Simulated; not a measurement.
# Co2La, a composed functional: a self-consistent calculation at fixed positions

Program: an electronic-structure code (development build), plane waves with its own PAW datasets. The cell is a known structure type with other elements put in, at an estimated volume. It was generated, and needn't be a real material.

## Input

Lengths are in Å, energies in eV and positions fractional. Keys for the starting density, mixing and convergence are left out.

```yaml
crystal:
  lattice:
    - [0.0, 3.975058, 0.0]
    - [3.975058, 0.0, 0.0]
    - [1.987529, 1.987529, -4.631071]
  atoms:
    - { symbol: Co, position: [0.75, 0.25, 0.5] }
    - { symbol: Co, position: [0.25, 0.75, 0.5] }
    - { symbol: La, position: [0.0, 0.0, 0.0] }
kpoints:
  mp_grid: { grid: [3, 3, 2], shift: [0, 0, 0] }
magnetization:
  spin_polarized: false
scf:
  occupations: { method: fermi_dirac, width: 0.1166 }
hamiltonian:
  pseudopotentials: { kind: paw }
  xc: { exchange: pbe, correlation: pbe, exx: { coeff: 0.319 } }
basis:
  ecutwfc: 420
```

## Result

The hybrid ran on the mesh above. Its free energy and density were then corrected to a 5×5×4 mesh, by adding the change that a PBE run showed between the two meshes.

- Free energy: -16497.9306 eV per cell, -5499.3102 eV per atom (its zero depends on the PAW datasets)
- Valence electrons: 45
- k-points at the start of the run: 8
- Spin: not polarised

Electrons near each atom are the smooth valence density's integral over a sphere (radii in Å: Co 1.39, La 1.40). The spheres may overlap, only waves up to 11 Å⁻¹ are summed, and the values aren't ionic charges.

| Atom | Electrons |
|---|---|
| Co 1 | 16.24 |
| Co 2 | 16.24 |
| La 3 | 8.17 |

Long-wave Fourier components of the smooth valence density, as its integral over the cell times exp(-iG·r), in electrons:

| h k l | d, Å | Re | Im |
|---|---|---|---|
| 0 0 1 | 4.631 | -22.9 | 0.00 |
| 0 1 0 | 3.653 | 5.24 | 0.00 |
| 0 1 1 | 3.653 | 5.24 | 0.00 |
| 1 0 0 | 3.653 | 5.24 | 0.00 |
| 1 0 1 | 3.653 | 5.24 | 0.00 |
| 1 1 1 | 2.811 | -20.8 | 0.00 |
| 1 -1 0 | 2.811 | -20.8 | 0.00 |
| 0 1 2 | 2.438 | 2.60 | 0.00 |
| 0 1 -1 | 2.438 | 2.60 | 0.00 |
| 1 0 2 | 2.438 | 2.60 | 0.00 |
| 1 0 -1 | 2.438 | 2.60 | 0.00 |
| 1 1 0 | 2.403 | 24.6 | 0.00 |
| 1 1 2 | 2.403 | 24.6 | 0.00 |
| 1 -1 1 | 2.403 | 24.6 | 0.00 |

A later search on this cell and these settings reached a state 193 meV per atom lower, so the state above isn't the ground state.
